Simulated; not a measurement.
# Rh6B4Er2, PBE: a self-consistent calculation at fixed positions

Program: an electronic-structure code (development build), plane waves with its own PAW datasets. The cell matches entry 1510671 of the Crystallography Open Database, at 1.012 times its volume per atom.

## Input

Lengths are in Å, energies in eV and positions fractional. Keys for the starting density, mixing and convergence are left out.

```yaml
crystal:
  lattice:
    - [2.73735531, 4.65917118, -3.11309475]
    - [2.68856449, -4.65917118, 0.0]
    - [2.63977368, 4.65917118, 3.11309475]
  atoms:
    - { symbol: Rh, position: [0.0, 0.0, 0.5], spin: 1.0 }
    - { symbol: Rh, position: [0.5, 0.0, 0.0], spin: 1.0 }
    - { symbol: Rh, position: [0.25, 0.5, 0.75], spin: 1.0 }
    - { symbol: Rh, position: [0.75, 0.5, 0.25], spin: 1.0 }
    - { symbol: B, position: [0.168, 0.664, 0.168], spin: 0.0 }
    - { symbol: B, position: [0.668, 0.664, 0.668], spin: 0.0 }
    - { symbol: B, position: [0.332, 0.336, 0.332], spin: 0.0 }
    - { symbol: B, position: [0.832, 0.336, 0.832], spin: 0.0 }
    - { symbol: Er, position: [0.0, 0.0, 0.0], spin: 3.0 }
    - { symbol: Er, position: [0.5, 0.0, 0.5], spin: 3.0 }
    - { symbol: Rh, position: [0.0, 0.5, 0.5], spin: 1.0 }
    - { symbol: Rh, position: [0.5, 0.5, 0.0], spin: 1.0 }
kpoints:
  mp_grid: { grid: [4, 4, 4], shift: [0.5, 0.0, 0.5] }
magnetization:
  spin_polarized: true
scf:
  occupations: { method: cold, width: 0.118 }
hamiltonian:
  pseudopotentials: { kind: paw }
  xc: pbe
basis:
  ecutwfc: 420
```

## Result

- Free energy: -63223.4174 eV per cell, -5268.6181 eV per atom (its zero depends on the PAW datasets)
- Energy extrapolated to zero smearing: -63223.4114 eV per cell
- Valence electrons: 158
- k-points at the start of the run: 32 (the crystal's symmetry wasn't imposed)
- Spin: collinear
- Total spin moment of the cell: about 5.3 μB

Electrons near each atom are the smooth valence density's integral over a sphere (radii in Å: Rh 1.40, B 1.15, Er 1.40). The spheres may overlap, only waves up to 11 Å⁻¹ are summed, and the values aren't ionic charges. The spin moments are the program's own, from other spheres that don't overlap.

| Atom | Electrons | Spin moment, μB |
|---|---|---|
| Rh 1 | 16.67 | 0.01 |
| Rh 2 | 16.67 | 0.01 |
| Rh 3 | 16.67 | 0.01 |
| Rh 4 | 16.67 | 0.01 |
| B 5 | 3.03 | -0.01 |
| B 6 | 3.03 | -0.01 |
| B 7 | 3.03 | -0.01 |
| B 8 | 3.03 | -0.01 |
| Er 9 | 19.98 | 2.63 |
| Er 10 | 19.98 | 2.63 |
| Rh 11 | 16.72 | 0.02 |
| Rh 12 | 16.72 | 0.01 |

Long-wave Fourier components of the smooth valence density, as its integral over the cell times exp(-iG·r), in electrons:

| h k l | d, Å | Re | Im |
|---|---|---|---|
| 1 -1 1 | 4.659 | 4.16 | 0.00 |
| 1 0 1 | 4.657 | 3.80 | 0.00 |
| 0 1 0 | 4.657 | 3.79 | 0.00 |
| 1 0 -1 | 3.113 | -30.8 | 0.00 |
| 2 -1 2 | 2.689 | 11.5 | 0.00 |
| 1 -2 1 | 2.689 | 11.5 | 0.00 |
| 1 1 1 | 2.688 | 11.5 | 0.00 |
| 2 0 0 | 2.604 | 42.7 | 0.00 |
| 1 1 -1 | 2.604 | 42.7 | 0.00 |
| 0 1 -2 | 2.588 | 42.7 | 0.00 |
| 2 -1 0 | 2.588 | 42.7 | 0.00 |
| 0 0 2 | 2.572 | 42.2 | 0.00 |
| 1 -1 -1 | 2.572 | 42.2 | 0.00 |
| 2 -2 2 | 2.330 | 71.2 | 0.00 |

This state isn't known to be the ground state. An open f shell has many self-consistent states, and a run often ends in a higher one.
